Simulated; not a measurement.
# Al2F6, B3LYP5: a self-consistent calculation at fixed positions

Program: an electronic-structure code (development build), plane waves with its own PAW datasets. The cell is strained, with displaced atoms. It was generated, and needn't be a real material.

## Input

Lengths are in Å, energies in eV and positions fractional. Keys for the starting density, mixing and convergence are left out.

```yaml
crystal:
  lattice:
    - [2.418908, -4.392961, -0.026257]
    - [0.034167, 2.8804, -4.058371]
    - [2.664333, 4.404521, -0.00831]
  atoms:
    - { symbol: Al, position: [0.242319, 0.74598, 0.720162] }
    - { symbol: Al, position: [0.748909, 0.217292, 0.304405] }
    - { symbol: F, position: [0.434641, 0.975931, 0.004044] }
    - { symbol: F, position: [0.002878, 0.439872, 0.983875] }
    - { symbol: F, position: [0.591122, 0.591827, 0.990205] }
    - { symbol: F, position: [0.058833, 0.495951, 0.501276] }
    - { symbol: F, position: [0.500277, 0.070519, 0.494948] }
    - { symbol: F, position: [0.938399, 0.923206, 0.508144] }
kpoints:
  mp_grid: { grid: [3, 3, 3], shift: [0, 0, 0] }
magnetization:
  spin_polarized: false
scf:
  occupations: { method: cold, width: 0.135 }
hamiltonian:
  pseudopotentials: { kind: paw }
  xc: b3lyp5
basis:
  ecutwfc: 420
```

## Result

The hybrid ran on the mesh above. Its free energy and density were then corrected to a 5×5×4 mesh, by adding the change that a BLYP run showed between the two meshes.

- Free energy: -5951.5019 eV per cell, -743.9377 eV per atom (its zero depends on the PAW datasets)
- Valence electrons: 48
- k-points at the start of the run: 14
- Spin: not polarised

Electrons near each atom are the smooth valence density's integral over a sphere (radii in Å: Al 1.40, F 0.96). The spheres may overlap, only waves up to 11 Å⁻¹ are summed, and the values aren't ionic charges.

| Atom | Electrons |
|---|---|
| Al 1 | 4.92 |
| Al 2 | 4.63 |
| F 3 | 6.80 |
| F 4 | 6.80 |
| F 5 | 6.81 |
| F 6 | 6.89 |
| F 7 | 6.91 |
| F 8 | 6.89 |

Long-wave Fourier components of the smooth valence density, as the integral over the cell of the density times exp(-iG·r), in electrons:

| h k l | d, Å | Re | Im |
|---|---|---|---|
| 0 0 1 | 4.203 | -0.31 | 1.11 |
| 1 -1 -1 | 4.117 | 0.22 | 1.31 |
| 1 0 0 | 4.096 | 0.66 | 0.87 |
| 0 1 0 | 4.064 | 0.16 | 2.15 |
| 1 0 -1 | 3.592 | -10.6 | -0.50 |
| 0 1 1 | 3.579 | -10.7 | 0.88 |
| 1 -1 0 | 3.532 | -11.4 | 0.11 |
| 1 -1 -2 | 2.573 | -8.07 | 0.83 |
| 1 0 1 | 2.541 | -8.16 | 1.29 |
| 0 1 -1 | 2.530 | -7.44 | 2.51 |
| 2 -1 -1 | 2.507 | -9.91 | 1.55 |
| 1 1 0 | 2.499 | -12.5 | -1.22 |
| 1 -2 -1 | 2.488 | -11.3 | 1.23 |
| 1 0 -2 | 2.189 | 0.70 | 0.77 |

This state isn't known to be the ground state.
